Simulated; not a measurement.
# AgSnLi2, a composed functional with spin-orbit coupling: a self-consistent calculation at fixed positions

Program: an electronic-structure code (development build), plane waves with its own PAW datasets. The cell is a known structure type with other elements put in, then strained and with its atoms displaced. It was generated, and needn't be a real material.

## Input

Lengths are in Å, energies in eV and positions fractional. Keys for the starting density, mixing and convergence are left out.

```yaml
crystal:
  lattice:
    - [0.067619, 3.242983, 3.311366]
    - [3.454533, 0.013965, 3.365019]
    - [3.306747, 3.148851, 0.16175]
  atoms:
    - { symbol: Ag, position: [0.740425, 0.741153, 0.75126] }
    - { symbol: Sn, position: [0.10155, 0.984443, 0.915793] }
    - { symbol: Li, position: [0.247685, 0.206484, 0.272366] }
    - { symbol: Li, position: [0.521172, 0.539389, 0.419958] }
kpoints:
  mp_grid: { grid: [3, 3, 3], shift: [0, 0, 0] }
magnetization:
  noncollinear: true
  spin_orbit: true
scf:
  occupations: { method: fermi_dirac }
hamiltonian:
  pseudopotentials: { kind: paw_fr }
  xc:
    exchange: pbe
    correlation: pbe
    exx: { coeff: 0.191, omega: 0.225 }
basis:
  ecutwfc: 420
```

## Result

The hybrid ran on the mesh above. Its free energy and density were then corrected to a 5×5×5 mesh, by adding the change that a PBE run showed between the two meshes.

- Free energy: -14029.1630 eV per cell, -3507.2908 eV per atom (its zero depends on the PAW datasets)
- Valence electrons: 39
- k-points at the start of the run: 14
- Spin: spinor wavefunctions, with every site's spin moment under 0.01 μB

Electrons near each atom are the smooth valence density's integral over a sphere (radii in Å: Ag 1.40, Sn 1.40, Li 1.40). The spheres may overlap, only waves up to 11 Å⁻¹ are summed, and the values aren't ionic charges.

| Atom | Electrons |
|---|---|
| Ag 1 | 18.24 |
| Sn 2 | 12.43 |
| Li 3 | 2.88 |
| Li 4 | 2.78 |

Long-wave Fourier components of the smooth valence density, as the integral over the cell of the density times exp(-iG·r), in electrons:

| h k l | d, Å | Re | Im |
|---|---|---|---|
| 1 1 1 | 3.857 | 9.02 | -12.9 |
| 0 1 0 | 3.832 | 7.49 | 14.1 |
| 1 0 0 | 3.758 | 4.85 | 6.89 |
| 0 0 1 | 3.613 | 6.16 | 15.9 |
| 0 1 1 | 3.341 | -6.39 | 4.85 |
| 1 1 0 | 3.251 | -5.83 | -7.35 |
| 1 0 1 | 3.187 | -4.76 | -0.65 |
| 1 2 1 | 2.410 | 19.9 | 2.72 |
| 1 -1 0 | 2.337 | 17.9 | -4.36 |
| 2 1 1 | 2.316 | 17.9 | -1.82 |
| 1 1 2 | 2.276 | 17.8 | 4.92 |
| 1 0 -1 | 2.257 | 14.8 | -5.54 |
| 0 1 -1 | 2.237 | 17.6 | -2.34 |
| 0 2 1 | 2.046 | 2.73 | -3.59 |

This state isn't known to be the ground state.
